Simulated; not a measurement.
# O4Mn4Ag4, r2SCAN: a self-consistent calculation at fixed positions

Program: an electronic-structure code (development build), plane waves with its own PAW datasets. The cell is a known structure type with other elements put in, at an estimated volume. It was generated, and needn't be a real material.

## Input

Lengths are in Å, energies in eV and positions fractional. Keys for the starting density, mixing and convergence are left out.

```yaml
crystal:
  lattice:
    - [0.0, 0.0, 4.618139]
    - [4.198885, -4.198885, 2.309069]
    - [4.198885, 4.198885, -2.309069]
  atoms:
    - { symbol: O, position: [0.0, 0.2944, 0.2944] }
    - { symbol: O, position: [0.2944, 0.7056, 0.2944] }
    - { symbol: O, position: [0.0, 0.7056, 0.7056] }
    - { symbol: O, position: [0.7056, 0.2944, 0.7056] }
    - { symbol: Mn, position: [0.5, 0.6772, 0.6772] }
    - { symbol: Mn, position: [0.1772, 0.3228, 0.6772] }
    - { symbol: Mn, position: [0.5, 0.3228, 0.3228] }
    - { symbol: Mn, position: [0.8228, 0.6772, 0.3228] }
    - { symbol: Ag, position: [0.1478, 0.0, 0.2956] }
    - { symbol: Ag, position: [0.1478, 0.7044, 0.0] }
    - { symbol: Ag, position: [0.8522, 0.0, 0.7044] }
    - { symbol: Ag, position: [0.8522, 0.2956, 0.0] }
kpoints:
  mp_grid: { grid: [5, 3, 3], shift: [0.0, 0.0, 0.0] }
magnetization:
  spin_polarized: false
scf:
  occupations: { method: gaussian, width: 0.0206 }
  lower_state_search: "off"
hamiltonian:
  pseudopotentials: { kind: paw }
  xc: r2scan
basis:
  ecutwfc: 500
```

## Result

- Free energy: -48275.2811 eV per cell, -4022.9401 eV per atom (its zero depends on the PAW datasets)
- Energy extrapolated to zero smearing: -48275.2791 eV per cell
- Valence electrons: 160
- k-points at the start of the run: 16
- Spin: not polarised

Electrons near each atom are the smooth valence density's integral over a sphere (radii in Å: O 0.95, Mn 1.40, Ag 1.40). The spheres may overlap, only waves up to 11 Å⁻¹ are summed, and the values aren't ionic charges.

| Atom | Electrons |
|---|---|
| O 1 | 6.02 |
| O 2 | 6.02 |
| O 3 | 6.02 |
| O 4 | 6.02 |
| Mn 5 | 14.12 |
| Mn 6 | 14.12 |
| Mn 7 | 14.12 |
| Mn 8 | 14.12 |
| Ag 9 | 19.48 |
| Ag 10 | 19.48 |
| Ag 11 | 19.48 |
| Ag 12 | 19.48 |

Long-wave Fourier components of the smooth valence density, as its integral over the cell times exp(-iG·r), in electrons:

| h k l | d, Å | Re | Im |
|---|---|---|---|
| 0 0 1 | 5.938 | -5.52 | 0.00 |
| 0 1 0 | 5.938 | -5.52 | 0.00 |
| 0 1 1 | 4.199 | -6.04 | 0.00 |
| 0 1 -1 | 4.199 | -6.04 | 0.00 |
| 1 0 0 | 4.047 | 29.5 | 0.00 |
| 1 0 -1 | 4.047 | 29.5 | 0.00 |
| 1 1 0 | 4.047 | 29.5 | 0.00 |
| 1 1 -1 | 4.047 | 29.5 | 0.00 |
| 0 0 2 | 2.969 | -35.7 | 0.00 |
| 0 2 0 | 2.969 | -35.7 | 0.00 |
| 1 0 1 | 2.914 | 3.52 | 0.00 |
| 1 0 -2 | 2.914 | 3.51 | 0.00 |
| 1 1 1 | 2.914 | 3.51 | 0.00 |
| 1 1 -2 | 2.914 | 3.51 | 0.00 |

This state isn't known to be the ground state.
